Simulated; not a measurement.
# Pt5Se10, PBE: a self-consistent calculation at fixed positions

Program: an electronic-structure code (development build), plane waves with its own PAW datasets. The cell is a slab in vacuum. It was generated, and needn't be a real material.

## Input

Lengths are in Å, energies in eV and positions fractional. Keys for the starting density, mixing and convergence are left out.

```yaml
crystal:
  lattice:
    - [3.85681, 0.0, 0.0]
    - [-0.063427, -5.137462, 0.0]
    - [0.0, 0.0, 32.09353937]
  atoms:
    - { symbol: Pt, position: [0.415557, 0.989987, 0.33479359] }
    - { symbol: Pt, position: [0.913326, 0.98291, 0.43246603] }
    - { symbol: Pt, position: [0.406128, 0.976567, 0.53402968] }
    - { symbol: Pt, position: [0.898759, 0.966748, 0.63457682] }
    - { symbol: Pt, position: [0.396009, 0.958559, 0.73514919] }
    - { symbol: Se, position: [0.411754, 0.256683, 0.26485081] }
    - { symbol: Se, position: [0.91519, 0.248183, 0.36540877] }
    - { symbol: Se, position: [0.408287, 0.240951, 0.46521876] }
    - { symbol: Se, position: [0.905081, 0.226319, 0.56668688] }
    - { symbol: Se, position: [0.398977, 0.21759, 0.66685193] }
    - { symbol: Se, position: [0.909681, 0.743066, 0.29856058] }
    - { symbol: Se, position: [0.41515, 0.731644, 0.40014946] }
    - { symbol: Se, position: [0.89769, 0.724972, 0.49978372] }
    - { symbol: Se, position: [0.411579, 0.721983, 0.60052461] }
    - { symbol: Se, position: [0.892743, 0.703951, 0.70055809] }
kpoints:
  mp_grid: { grid: [5, 4, 1], shift: [0.5, 0.5, 0.0] }
magnetization:
  spin_polarized: false
scf:
  occupations: { method: fermi_dirac, width: 0.1256 }
  lower_state_search: "off"
hamiltonian:
  pseudopotentials: { kind: paw }
  xc: pbe
efield:
  axis: 3
  dipole_correction: true
basis:
  ecutwfc: 420
```

## Result

- Free energy: -117307.6888 eV per cell, -7820.5126 eV per atom (its zero depends on the PAW datasets)
- Energy extrapolated to zero smearing: -117307.4757 eV per cell
- Valence electrons: 250
- k-points at the start of the run: 10
- Spin: not polarised

Electrons near each atom are the smooth valence density's integral over a sphere (radii in Å: Pt 1.40, Se 1.40). The spheres may overlap, only waves up to 11 Å⁻¹ are summed, and the values aren't ionic charges.

| Atom | Electrons |
|---|---|
| Pt 1 | 17.04 |
| Pt 2 | 17.08 |
| Pt 3 | 17.07 |
| Pt 4 | 17.10 |
| Pt 5 | 16.77 |
| Se 6 | 14.62 |
| Se 7 | 14.97 |
| Se 8 | 14.96 |
| Se 9 | 14.98 |
| Se 10 | 14.95 |
| Se 11 | 14.74 |
| Se 12 | 15.02 |
| Se 13 | 14.98 |
| Se 14 | 15.01 |
| Se 15 | 14.90 |

Long-wave Fourier components of the smooth valence density, as its integral over the cell times exp(-iG·r), in electrons:

| h k l | d, Å | Re | Im |
|---|---|---|---|
| 0 0 1 | 32.093 | -158 | 1.28 |
| 0 0 2 | 16.047 | -1.08 | 0.30 |
| 0 0 3 | 10.698 | 51.5 | -2.02 |
| 0 0 4 | 8.023 | 0.02 | 0.89 |
| 0 0 5 | 6.419 | -27.4 | 0.95 |
| 0 0 6 | 5.349 | -2.18 | -0.74 |
| 0 1 0 | 5.138 | 68.0 | 11.1 |
| 0 1 1 | 5.073 | -57.8 | 2.07 |
| 0 1 -1 | 5.073 | -29.3 | -16.5 |
| 0 1 2 | 4.893 | 4.14 | -1.20 |
| 0 1 -2 | 4.893 | -0.99 | -1.21 |
| 0 1 3 | 4.631 | 24.3 | -3.89 |
| 0 1 -3 | 4.631 | 1.49 | 13.9 |
| 0 0 7 | 4.585 | 18.9 | -0.05 |

This state isn't known to be the ground state.
